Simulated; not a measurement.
# Sn4Pr2, PBE: a self-consistent calculation at fixed positions

Program: an electronic-structure code (development build), plane waves with its own PAW datasets. The cell is a known structure type with other elements put in, then strained and with its atoms displaced. It was generated, and needn't be a real material.

## Input

Lengths are in Å, energies in eV and positions fractional. Keys for the starting density, mixing and convergence are left out.

```yaml
crystal:
  lattice:
    - [4.035918, -0.01884, -0.021229]
    - [2.055187, -8.532298, -0.480927]
    - [0.021068, -0.236215, -4.4907]
  atoms:
    - { symbol: Sn, position: [0.779827, 0.516286, 0.779838] }
    - { symbol: Sn, position: [0.19136, 0.542668, 0.330966] }
    - { symbol: Pr, position: [0.127452, 0.766302, 0.779288] }
    - { symbol: Pr, position: [0.89023, 0.238143, 0.320288] }
    - { symbol: Sn, position: [0.413916, 0.150497, 0.772941] }
    - { symbol: Sn, position: [0.570177, 0.859418, 0.251784] }
kpoints:
  mp_grid: { grid: [5, 2, 4], shift: [0.0, 0.5, 0.5] }
magnetization:
  spin_polarized: false
scf:
  occupations: { method: fermi_dirac }
  lower_state_search: "off"
hamiltonian:
  pseudopotentials: { kind: paw }
  xc: pbe
basis:
  ecutwfc: 420
```

## Result

- Free energy: -37966.2657 eV per cell, -6327.7110 eV per atom (its zero depends on the PAW datasets)
- Energy extrapolated to zero smearing: -37965.8964 eV per cell
- Valence electrons: 82
- k-points at the start of the run: 20
- Spin: not polarised

Electrons near each atom are the smooth valence density's integral over a sphere (radii in Å: Sn 1.40, Pr 1.40). The spheres may overlap, only waves up to 11 Å⁻¹ are summed, and the values aren't ionic charges.

| Atom | Electrons |
|---|---|
| Sn 1 | 12.49 |
| Sn 2 | 12.49 |
| Pr 3 | 10.65 |
| Pr 4 | 10.51 |
| Sn 5 | 12.34 |
| Sn 6 | 12.30 |

Long-wave Fourier components of the smooth valence density, as its integral over the cell times exp(-iG·r), in electrons:

| h k l | d, Å | Re | Im |
|---|---|---|---|
| 0 1 0 | 8.486 | -7.51 | 4.24 |
| 0 0 1 | 4.471 | -3.90 | 1.83 |
| 0 2 0 | 4.243 | -2.53 | -6.67 |
| 0 1 1 | 4.143 | 5.99 | 0.79 |
| 1 1 0 | 3.933 | -10.7 | -0.74 |
| 1 0 0 | 3.919 | -0.83 | -1.06 |
| 0 1 -1 | 3.791 | 0.69 | 3.88 |
| 1 2 0 | 3.298 | -9.81 | 0.13 |
| 1 -1 0 | 3.273 | -16.5 | -1.59 |
| 0 2 1 | 3.257 | 11.8 | 1.55 |
| 1 1 1 | 3.004 | -0.65 | -3.41 |
| 1 0 -1 | 2.970 | -3.20 | 3.04 |
| 0 2 -1 | 2.925 | -12.5 | 0.72 |
| 1 0 1 | 2.924 | -3.07 | 1.68 |

This state isn't known to be the ground state.
